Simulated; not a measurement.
# AlNa3Se6, a composed functional: a self-consistent calculation at fixed positions

Program: an electronic-structure code (development build), plane waves with its own PAW datasets. The cell is a known structure type with other elements put in, then strained and with its atoms displaced. It was generated, and needn't be a real material.

## Input

Lengths are in Å, energies in eV and positions fractional. Keys for the starting density, mixing and convergence are left out.

```yaml
crystal:
  lattice:
    - [0.022355, 6.719391, 0.001371]
    - [3.34206, -3.347538, 4.764817]
    - [3.366373, 3.369914, -4.766203]
  atoms:
    - { symbol: Al, position: [0.997651, 0.001274, 0.999204] }
    - { symbol: Na, position: [0.497438, 0.492664, 0.501694] }
    - { symbol: Na, position: [0.73626, 0.25374, 0.757382] }
    - { symbol: Na, position: [0.248135, 0.759417, 0.272301] }
    - { symbol: Se, position: [0.210511, 0.211381, 0.787336] }
    - { symbol: Se, position: [0.775264, 0.778093, 0.22989] }
    - { symbol: Se, position: [0.207804, 0.232376, 0.233132] }
    - { symbol: Se, position: [0.7884, 0.761041, 0.755537] }
    - { symbol: Se, position: [0.79475, 0.237536, 0.222523] }
    - { symbol: Se, position: [0.20966, 0.76457, 0.776759] }
kpoints:
  mp_grid: { grid: [2, 2, 2], shift: [0, 0, 0] }
magnetization:
  spin_polarized: false
scf:
  occupations: { method: fermi_dirac }
hamiltonian:
  pseudopotentials: { kind: paw }
  xc:
    exchange: pbe
    correlation: pbe
    exx: { coeff: 0.325, omega: 0.157 }
basis:
  ecutwfc: 420
```

## Result

The hybrid ran on the mesh above. Its free energy and density were then corrected to a 4×4×4 mesh, by adding the change that a PBE run showed between the two meshes.

- Free energy: -37820.8040 eV per cell, -3782.0804 eV per atom (its zero depends on the PAW datasets)
- Valence electrons: 126
- k-points at the start of the run: 8
- Spin: not polarised

Electrons near each atom are the smooth valence density's integral over a sphere (radii in Å: Al 1.40, Na 1.40, Se 1.40). The spheres may overlap, only waves up to 11 Å⁻¹ are summed, and the values aren't ionic charges.

| Atom | Electrons |
|---|---|
| Al 1 | 4.83 |
| Na 2 | 8.63 |
| Na 3 | 8.14 |
| Na 4 | 8.15 |
| Se 5 | 15.21 |
| Se 6 | 15.11 |
| Se 7 | 15.11 |
| Se 8 | 15.09 |
| Se 9 | 15.13 |
| Se 10 | 15.09 |

Long-wave Fourier components of the smooth valence density, as its integral over the cell times exp(-iG·r), in electrons:

| h k l | d, Å | Re | Im |
|---|---|---|---|
| 1 0 0 | 5.493 | 13.5 | 0.15 |
| 1 -1 1 | 5.491 | 11.8 | 0.29 |
| 0 0 1 | 5.487 | 4.91 | -0.04 |
| 0 1 0 | 5.485 | 4.91 | -0.11 |
| 0 1 -1 | 4.766 | 23.1 | -3.21 |
| 1 0 1 | 4.763 | 22.5 | -1.03 |
| 1 -1 0 | 4.732 | 22.5 | -1.32 |
| 1 -1 2 | 3.369 | 0.98 | -1.00 |
| 1 1 0 | 3.369 | 1.32 | -2.30 |
| 2 -1 1 | 3.360 | 3.24 | 0.16 |
| 1 0 -1 | 3.359 | 1.78 | -0.17 |
| 1 -2 1 | 3.357 | 0.79 | 1.70 |
| 0 1 1 | 3.354 | -0.61 | -3.30 |
| 1 1 -1 | 2.873 | -4.63 | -2.22 |

This state isn't known to be the ground state.
